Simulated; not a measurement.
# Br12Be6, r2SCAN: a self-consistent calculation at fixed positions

Program: an electronic-structure code (development build), plane waves with its own PAW datasets. The cell is a slab in vacuum. It was generated, and needn't be a real material.

## Input

Lengths are in Å, energies in eV and positions fractional. Keys for the starting density, mixing and convergence are left out.

```yaml
crystal:
  lattice:
    - [6.72398, 0.0, 0.0]
    - [-2.435489, 5.175882, 0.0]
    - [0.0, 0.0, 29.83251395]
  atoms:
    - { symbol: Br, position: [0.366769, 0.136687, 0.2980904] }
    - { symbol: Br, position: [0.831548, 0.405586, 0.47152352] }
    - { symbol: Br, position: [0.229526, 0.593992, 0.63534993] }
    - { symbol: Br, position: [0.860225, 0.928508, 0.27520482] }
    - { symbol: Br, position: [0.232577, 0.129308, 0.42728404] }
    - { symbol: Br, position: [0.68805, 0.356047, 0.59641975] }
    - { symbol: Br, position: [0.996626, 0.501944, 0.33467967] }
    - { symbol: Br, position: [0.425348, 0.724217, 0.50765583] }
    - { symbol: Br, position: [0.84552, 0.870006, 0.66503164] }
    - { symbol: Br, position: [0.611998, 0.818268, 0.3926565] }
    - { symbol: Br, position: [0.067328, 0.042882, 0.5528945] }
    - { symbol: Br, position: [0.489966, 0.172436, 0.72479518] }
    - { symbol: Be, position: [0.065323, 0.287676, 0.28112889] }
    - { symbol: Be, position: [0.541089, 0.500695, 0.4512264] }
    - { symbol: Be, position: [0.96428, 0.71599, 0.61234991] }
    - { symbol: Be, position: [0.091193, 0.806956, 0.28218268] }
    - { symbol: Be, position: [0.527068, 0.995954, 0.44413262] }
    - { symbol: Be, position: [0.001795, 0.221665, 0.62158642] }
kpoints:
  mp_grid: { grid: [3, 4, 1], shift: [0.5, 0.0, 0.0] }
magnetization:
  spin_polarized: false
scf:
  occupations: { method: fermi_dirac }
hamiltonian:
  pseudopotentials: { kind: paw }
  xc: r2scan
basis:
  ecutwfc: 500
```

## Result

- Free energy: -34086.9339 eV per cell, -1893.7186 eV per atom (its zero depends on the PAW datasets)
- Energy extrapolated to zero smearing: -34086.7531 eV per cell
- Valence electrons: 96
- k-points at the start of the run: 7
- Spin: not polarised

Electrons near each atom are the smooth valence density's integral over a sphere (radii in Å: Br 1.40, Be 1.31). The spheres may overlap, only waves up to 11 Å⁻¹ are summed, and the values aren't ionic charges.

| Atom | Electrons |
|---|---|
| Br 1 | 6.16 |
| Br 2 | 6.05 |
| Br 3 | 6.19 |
| Br 4 | 6.37 |
| Br 5 | 6.08 |
| Br 6 | 6.13 |
| Br 7 | 6.14 |
| Br 8 | 6.06 |
| Br 9 | 6.17 |
| Br 10 | 6.19 |
| Br 11 | 6.08 |
| Br 12 | 5.82 |
| Be 13 | 2.02 |
| Be 14 | 1.52 |
| Be 15 | 2.00 |
| Be 16 | 2.32 |
| Be 17 | 1.77 |
| Be 18 | 1.80 |

Long-wave Fourier components of the smooth valence density, as its integral over the cell times exp(-iG·r), in electrons:

| h k l | d, Å | Re | Im |
|---|---|---|---|
| 0 0 1 | 29.832 | -61.0 | -5.77 |
| 0 0 2 | 14.916 | 0.49 | 0.31 |
| 0 0 3 | 9.944 | 18.9 | 7.39 |
| 0 0 4 | 7.458 | 0.03 | -2.70 |
| 1 0 0 | 6.084 | 3.08 | 1.77 |
| 0 0 5 | 5.966 | -9.68 | -10.2 |
| 1 0 1 | 5.961 | -3.33 | -5.46 |
| 1 0 -1 | 5.961 | 0.38 | 3.80 |
| 1 0 2 | 5.633 | -0.37 | -4.94 |
| 1 0 -2 | 5.633 | -4.87 | 3.62 |
| 1 0 3 | 5.190 | 6.23 | 15.4 |
| 1 0 -3 | 5.190 | 6.25 | -13.1 |
| 1 -1 0 | 5.178 | 1.77 | -4.29 |
| 0 1 0 | 5.176 | 7.09 | -1.97 |

This state isn't known to be the ground state.
